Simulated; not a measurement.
# Sn3Dy3Pt3, PBE +U: a self-consistent calculation at fixed positions

Program: an electronic-structure code (development build), plane waves with its own PAW datasets. The cell is a known structure type with other elements put in, at an estimated volume. It was generated, and needn't be a real material.

## Input

Lengths are in Å, energies in eV and positions fractional. Keys for the starting density, mixing and convergence are left out.

```yaml
crystal:
  lattice:
    - [3.79477329, 6.57273828, 0.0]
    - [-3.79477329, 6.57273828, 0.0]
    - [0.0, 0.0, 3.85484902]
  atoms:
    - { symbol: Sn, position: [0.245, 0.755, 0.0] }
    - { symbol: Sn, position: [0.755, 0.0, 0.0] }
    - { symbol: Sn, position: [0.0, 0.245, 0.0] }
    - { symbol: Dy, position: [0.585, 0.415, 0.5], spin: 5.0 }
    - { symbol: Dy, position: [0.415, 0.0, 0.5], spin: 5.0 }
    - { symbol: Dy, position: [0.0, 0.585, 0.5], spin: 5.0 }
    - { symbol: Pt, position: [0.3333, 0.3334, 0.0] }
    - { symbol: Pt, position: [0.6667, 0.6666, 0.0] }
    - { symbol: Pt, position: [0.0, 0.0, 0.5] }
kpoints:
  mp_grid: { grid: [3, 3, 5], shift: [0.0, 0.0, 0.0] }
magnetization:
  spin_polarized: true
scf:
  occupations: { method: fermi_dirac }
hamiltonian:
  pseudopotentials: { kind: paw }
  xc: pbe
  hubbard:
    projectors: all-electron-ortho-atomic
    sites: [{ species: Dy, l: f, u: 4.65, j: 0.75 }]
basis:
  ecutwfc: 420
```

## Result

- Free energy: -87466.7318 eV per cell, -9718.5258 eV per atom (its zero depends on the PAW datasets)
- Energy extrapolated to zero smearing: -87466.5831 eV per cell
- Valence electrons: 156
- k-points at the start of the run: 23 (the crystal's symmetry wasn't imposed)
- Spin: collinear
- Total spin moment of the cell: about 13.9 μB

Electrons near each atom are the smooth valence density's integral over a sphere (radii in Å: Sn 1.40, Dy 1.40, Pt 1.40). The spheres may overlap, only waves up to 11 Å⁻¹ are summed, and the values aren't ionic charges. The spin moments are the program's own, from other spheres that don't overlap.

| Atom | Electrons | Spin moment, μB |
|---|---|---|
| Sn 1 | 12.42 | 0.00 |
| Sn 2 | 12.42 | 0.00 |
| Sn 3 | 12.42 | 0.00 |
| Dy 4 | 17.90 | 4.55 |
| Dy 5 | 17.90 | 4.55 |
| Dy 6 | 17.90 | 4.55 |
| Pt 7 | 17.03 | 0.01 |
| Pt 8 | 17.03 | 0.01 |
| Pt 9 | 17.28 | -0.01 |

Long-wave Fourier components of the smooth valence density, as its integral over the cell times exp(-iG·r), in electrons:

| h k l | d, Å | Re | Im |
|---|---|---|---|
| 0 1 0 | 6.573 | 0.14 | 0.00 |
| 1 0 0 | 6.573 | 0.15 | 0.00 |
| 1 1 0 | 6.573 | 0.15 | 0.00 |
| 0 0 1 | 3.855 | -1.42 | 0.00 |
| 1 -1 0 | 3.795 | 12.0 | -8.88 |
| 1 2 0 | 3.795 | 12.0 | -8.88 |
| 2 1 0 | 3.795 | 12.0 | 8.88 |
| 0 1 1 | 3.325 | -4.68 | 0.00 |
| 0 1 -1 | 3.325 | -4.68 | 0.00 |
| 1 0 1 | 3.325 | -4.66 | 0.00 |
| 1 0 -1 | 3.325 | -4.66 | 0.00 |
| 1 1 1 | 3.325 | -4.66 | 0.00 |
| 1 1 -1 | 3.325 | -4.66 | 0.00 |
| 0 2 0 | 3.286 | 17.6 | 0.00 |

This state isn't known to be the ground state. An open f shell has many self-consistent states, and a run often ends in a higher one.
